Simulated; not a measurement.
# V2As2, r2SCAN +U: a self-consistent calculation at fixed positions

Program: an electronic-structure code (development build), plane waves with its own PAW datasets. The cell is a known structure type with other elements put in, at an estimated volume. It was generated, and needn't be a real material.

## Input

Lengths are in Å, energies in eV and positions fractional. Keys for the starting density, mixing and convergence are left out.

```yaml
crystal:
  lattice:
    - [2.66070683, 2.66070683, 0.0]
    - [-2.66070683, 2.66070683, 0.0]
    - [0.0, 0.0, 5.32141366]
  atoms:
    - { symbol: V, position: [0.0, 0.0, 0.0], spin: 2.0 }
    - { symbol: V, position: [0.5, 0.5, 0.5], spin: 2.0 }
    - { symbol: As, position: [0.0, 0.0, 0.5] }
    - { symbol: As, position: [0.5, 0.5, 0.0] }
kpoints:
  mp_grid: { grid: [5, 5, 4], shift: [0.5, 0.5, 0.5] }
magnetization:
  spin_polarized: true
scf:
  occupations: { method: gaussian, width: 0.0151 }
hamiltonian:
  pseudopotentials: { kind: paw }
  xc: r2scan
  hubbard:
    projectors: all-electron-ortho-atomic
    sites: [{ species: V, l: d, u_eff: 4.16 }]
basis:
  ecutwfc: 500
```

## Result

- Free energy: -15559.9512 eV per cell, -3889.9878 eV per atom (its zero depends on the PAW datasets)
- Energy extrapolated to zero smearing: -15559.9511 eV per cell
- Valence electrons: 56
- k-points at the start of the run: 50 (the crystal's symmetry wasn't imposed)
- Spin: collinear
- Total spin moment of the cell: about 4.3 μB

Electrons near each atom are the smooth valence density's integral over a sphere (radii in Å: V 1.40, As 1.40). The spheres may overlap, only waves up to 11 Å⁻¹ are summed, and the values aren't ionic charges. The spin moments are the program's own, from other spheres that don't overlap.

| Atom | Electrons | Spin moment, μB |
|---|---|---|
| V 1 | 11.86 | 2.33 |
| V 2 | 11.86 | 2.33 |
| As 3 | 14.32 | -0.28 |
| As 4 | 14.32 | -0.28 |

Long-wave Fourier components of the smooth valence density, as the integral over the cell of the density times exp(-iG·r), in electrons:

| h k l | d, Å | Re | Im |
|---|---|---|---|
| 0 1 1 | 3.072 | -3.70 | 0.00 |
| 0 1 -1 | 3.072 | -3.70 | 0.00 |
| 1 0 1 | 3.072 | -3.70 | 0.00 |
| 1 0 -1 | 3.072 | -3.70 | 0.00 |
| 0 0 2 | 2.661 | 33.8 | 0.00 |
| 1 1 0 | 2.661 | 33.6 | 0.00 |
| 1 -1 0 | 2.661 | 33.6 | 0.00 |
| 1 1 1 | 2.380 | -0.12 | 0.00 |
| 1 1 -1 | 2.380 | -0.12 | 0.00 |
| 1 -1 1 | 2.380 | 0.12 | 0.00 |
| 1 -1 -1 | 2.380 | 0.12 | 0.00 |
| 0 2 0 | 1.881 | 24.0 | 0.00 |
| 1 1 2 | 1.881 | 24.1 | 0.00 |
| 1 1 -2 | 1.881 | 24.1 | 0.00 |

This state isn't known to be the ground state.
